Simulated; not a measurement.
# Cm2O4, PBE +U: a self-consistent calculation at fixed positions

Program: an electronic-structure code (development build), plane waves with its own PAW datasets. The cell is a known structure type with other elements put in, at an estimated volume. It was generated, and needn't be a real material.

## Input

Lengths are in Å, energies in eV and positions fractional. Keys for the starting density, mixing and convergence are left out.

```yaml
crystal:
  lattice:
    - [2.65276708, 2.65276708, 0.0]
    - [-2.65276708, 2.65276708, 0.0]
    - [0.0, 0.0, 5.30553415]
  atoms:
    - { symbol: Cm, position: [0.0, 0.0, 0.0], spin: 6.0 }
    - { symbol: Cm, position: [0.5, 0.5, 0.5], spin: 6.0 }
    - { symbol: O, position: [0.5, 0.0, 0.25] }
    - { symbol: O, position: [0.0, 0.5, 0.75] }
    - { symbol: O, position: [0.5, 0.0, 0.75] }
    - { symbol: O, position: [0.0, 0.5, 0.25] }
kpoints:
  mp_grid: { grid: [5, 5, 4], shift: [0.5, 0.5, 0.0] }
magnetization:
  spin_polarized: true
scf:
  occupations: { method: gaussian, width: 0.042 }
hamiltonian:
  pseudopotentials: { kind: paw }
  xc: pbe
  hubbard:
    projectors: all-electron-ortho-atomic
    sites: [{ species: Cm, l: f, u_eff: 3.24 }]
basis:
  ecutwfc: 420
```

## Result

- Free energy: -34662.9197 eV per cell, -5777.1533 eV per atom (its zero depends on the PAW datasets)
- Energy extrapolated to zero smearing: -34662.9177 eV per cell
- Valence electrons: 60
- k-points at the start of the run: 18
- Spin: collinear
- Total spin moment of the cell: about 12.0 μB

Electrons near each atom are the smooth valence density's integral over a sphere (radii in Å: Cm 1.40, O 0.95). The spheres may overlap, only waves up to 11 Å⁻¹ are summed, and the values aren't ionic charges. The spin moments are the program's own, from other spheres that don't overlap.

| Atom | Electrons | Spin moment, μB |
|---|---|---|
| Cm 1 | 15.59 | 5.95 |
| Cm 2 | 15.59 | 5.95 |
| O 3 | 5.72 | -0.24 |
| O 4 | 5.72 | -0.24 |
| O 5 | 5.72 | -0.24 |
| O 6 | 5.72 | -0.24 |

Long-wave Fourier components of the smooth valence density, as its integral over the cell times exp(-iG·r), in electrons:

| h k l | d, Å | Re | Im |
|---|---|---|---|
| 0 1 1 | 3.063 | 19.6 | 0.00 |
| 0 1 -1 | 3.063 | 19.6 | 0.00 |
| 1 0 1 | 3.063 | 19.6 | 0.00 |
| 1 0 -1 | 3.063 | 19.6 | 0.00 |
| 1 1 0 | 2.653 | 0.05 | 0.00 |
| 1 -1 0 | 2.653 | 0.05 | 0.00 |
| 0 0 2 | 2.653 | 0.06 | 0.00 |
| 0 2 0 | 1.876 | 20.5 | 0.00 |
| 2 0 0 | 1.876 | 20.5 | 0.00 |
| 1 1 2 | 1.876 | 20.5 | 0.00 |
| 1 1 -2 | 1.876 | 20.5 | 0.00 |
| 1 -1 2 | 1.876 | 20.5 | 0.00 |
| 1 -1 -2 | 1.876 | 20.5 | 0.00 |
| 1 2 1 | 1.600 | 6.46 | 0.00 |

This state isn't known to be the ground state. An open f shell has many self-consistent states, and a run often ends in a higher one.
